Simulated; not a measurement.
# Ba4Sb4Zn2, a composed functional: a self-consistent calculation at fixed positions

Program: an electronic-structure code (development build), plane waves with its own PAW datasets. The cell matches entry 4315626 of the Crystallography Open Database, at 0.980 times its volume per atom.

## Input

Lengths are in Å, energies in eV and positions fractional. Keys for the starting density, mixing and convergence are left out.

```yaml
crystal:
  lattice:
    - [0.0, 0.0, 6.91319]
    - [7.019276, -3.571919, 3.456595]
    - [7.019276, 3.571919, -3.456595]
  atoms:
    - { symbol: Ba, position: [0.29777, 0.06494, 0.66048] }
    - { symbol: Ba, position: [0.70223, 0.93506, 0.33952] }
    - { symbol: Ba, position: [0.20223, 0.66048, 0.06494] }
    - { symbol: Ba, position: [0.79777, 0.33952, 0.93506] }
    - { symbol: Sb, position: [0.29336, 0.81765, 0.40437] }
    - { symbol: Sb, position: [0.70664, 0.18235, 0.59563] }
    - { symbol: Sb, position: [0.20664, 0.40437, 0.81765] }
    - { symbol: Sb, position: [0.79336, 0.59563, 0.18235] }
    - { symbol: Zn, position: [0.25, 0.5, 0.5] }
    - { symbol: Zn, position: [0.75, 0.5, 0.5] }
kpoints:
  mp_grid: { grid: [2, 2, 2], shift: [0, 0, 0] }
magnetization:
  spin_polarized: false
scf:
  occupations: { method: gaussian, width: 0.0424 }
hamiltonian:
  pseudopotentials: { kind: paw }
  xc:
    exchange: pbe
    correlation: pbe
    exx: { coeff: 0.389, omega: 0.191 }
basis:
  ecutwfc: 420
```

## Result

The hybrid ran on the mesh above. Its free energy and density were then corrected to a 4×3×3 mesh, by adding the change that a PBE run showed between the two meshes.

- Free energy: -56441.6262 eV per cell, -5644.1626 eV per atom (its zero depends on the PAW datasets)
- Valence electrons: 124
- k-points at the start of the run: 5
- Spin: not polarised

Electrons near each atom are the smooth valence density's integral over a sphere (radii in Å: Ba 1.40, Sb 1.40, Zn 1.40). The spheres may overlap, only waves up to 11 Å⁻¹ are summed, and the values aren't ionic charges.

| Atom | Electrons |
|---|---|
| Ba 1 | 7.34 |
| Ba 2 | 7.34 |
| Ba 3 | 7.34 |
| Ba 4 | 7.34 |
| Sb 5 | 13.24 |
| Sb 6 | 13.24 |
| Sb 7 | 13.24 |
| Sb 8 | 13.24 |
| Zn 9 | 11.21 |
| Zn 10 | 11.21 |

Long-wave Fourier components of the smooth valence density, as its integral over the cell times exp(-iG·r), in electrons:

| h k l | d, Å | Re | Im |
|---|---|---|---|
| 0 1 1 | 7.019 | 26.9 | 0.00 |
| 0 0 1 | 6.367 | -27.0 | 0.00 |
| 0 1 0 | 6.367 | -27.0 | 0.00 |
| 1 0 -2 | 4.055 | -22.3 | 0.00 |
| 1 1 1 | 4.055 | -22.3 | 0.00 |
| 1 2 0 | 4.055 | 22.3 | 0.00 |
| 1 -1 -1 | 4.055 | 22.3 | 0.00 |
| 0 1 2 | 3.914 | -18.0 | 0.00 |
| 0 2 1 | 3.914 | -18.0 | 0.00 |
| 0 1 -1 | 3.572 | -31.5 | 0.00 |
| 0 2 2 | 3.510 | -36.4 | 0.00 |
| 2 1 -1 | 3.457 | 39.1 | 0.00 |
| 0 0 2 | 3.183 | 13.6 | 0.00 |
| 0 2 0 | 3.183 | 13.6 | 0.00 |

This state isn't known to be the ground state.
